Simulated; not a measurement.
# V2F6, r2SCAN: a self-consistent calculation at fixed positions

Program: an electronic-structure code (development build), plane waves with its own PAW datasets. The cell is a known structure type with other elements put in, at an estimated volume. It was generated, and needn't be a real material.

## Input

Lengths are in Å, energies in eV and positions fractional. Keys for the starting density, mixing and convergence are left out.

```yaml
crystal:
  lattice:
    - [3.85990093, 0.0, 0.0]
    - [0.0, 3.85990093, 0.0]
    - [0.0, 0.0, 7.71980186]
  symmetry: { detect: false, time_reversal: true }
  atoms:
    - { symbol: V, position: [0.0, 0.0, 0.0], spin: 2.0 }
    - { symbol: V, position: [0.0, 0.0, 0.5], spin: 2.0 }
    - { symbol: F, position: [0.5, 0.0, 0.0] }
    - { symbol: F, position: [0.5, 0.0, 0.5] }
    - { symbol: F, position: [0.0, 0.5, 0.0] }
    - { symbol: F, position: [0.0, 0.5, 0.5] }
    - { symbol: F, position: [0.0, 0.0, 0.25] }
    - { symbol: F, position: [0.0, 0.0, 0.75] }
kpoints:
  mp_grid: { grid: [5, 5, 3], shift: [0.5, 0.5, 0.5] }
magnetization:
  spin_polarized: true
scf:
  occupations: { method: fermi_dirac }
hamiltonian:
  pseudopotentials: { kind: paw }
  xc: r2scan
basis:
  ecutwfc: 500
```

## Result

- Free energy: -10701.3341 eV per cell, -1337.6668 eV per atom (its zero depends on the PAW datasets)
- Energy extrapolated to zero smearing: -10701.2910 eV per cell
- Valence electrons: 68
- k-points at the start of the run: 38
- Spin: collinear
- Total spin moment of the cell: about 4.0 μB

Electrons near each atom are the smooth valence density's integral over a sphere (radii in Å: V 1.40, F 0.96). The spheres may overlap, only waves up to 11 Å⁻¹ are summed, and the values aren't ionic charges. The spin moments are the program's own, from other spheres that don't overlap.

| Atom | Electrons | Spin moment, μB |
|---|---|---|
| V 1 | 12.88 | 1.54 |
| V 2 | 12.89 | 1.54 |
| F 3 | 6.79 | 0.02 |
| F 4 | 6.79 | 0.02 |
| F 5 | 6.79 | 0.02 |
| F 6 | 6.79 | 0.02 |
| F 7 | 6.78 | 0.00 |
| F 8 | 6.78 | 0.00 |

Long-wave Fourier components of the smooth valence density, as the integral over the cell of the density times exp(-iG·r), in electrons:

| h k l | d, Å | Re | Im |
|---|---|---|---|
| 0 0 2 | 3.860 | 31.0 | 0.00 |
| 0 1 0 | 3.860 | 30.9 | 0.00 |
| 1 0 0 | 3.860 | 30.9 | 0.00 |
| 1 0 1 | 3.452 | -0.03 | 0.00 |
| 1 0 -1 | 3.452 | 0.03 | 0.00 |
| 0 1 2 | 2.729 | 4.92 | 0.00 |
| 0 1 -2 | 2.729 | 4.81 | 0.00 |
| 1 0 2 | 2.729 | 4.86 | 0.00 |
| 1 0 -2 | 2.729 | 4.86 | 0.00 |
| 1 1 0 | 2.729 | 4.82 | 0.00 |
| 1 -1 0 | 2.729 | 4.82 | 0.00 |
| 1 1 1 | 2.573 | -0.08 | 0.00 |
| 1 1 -1 | 2.573 | -0.07 | 0.00 |
| 1 -1 1 | 2.573 | 0.07 | 0.00 |

This state isn't known to be the ground state.
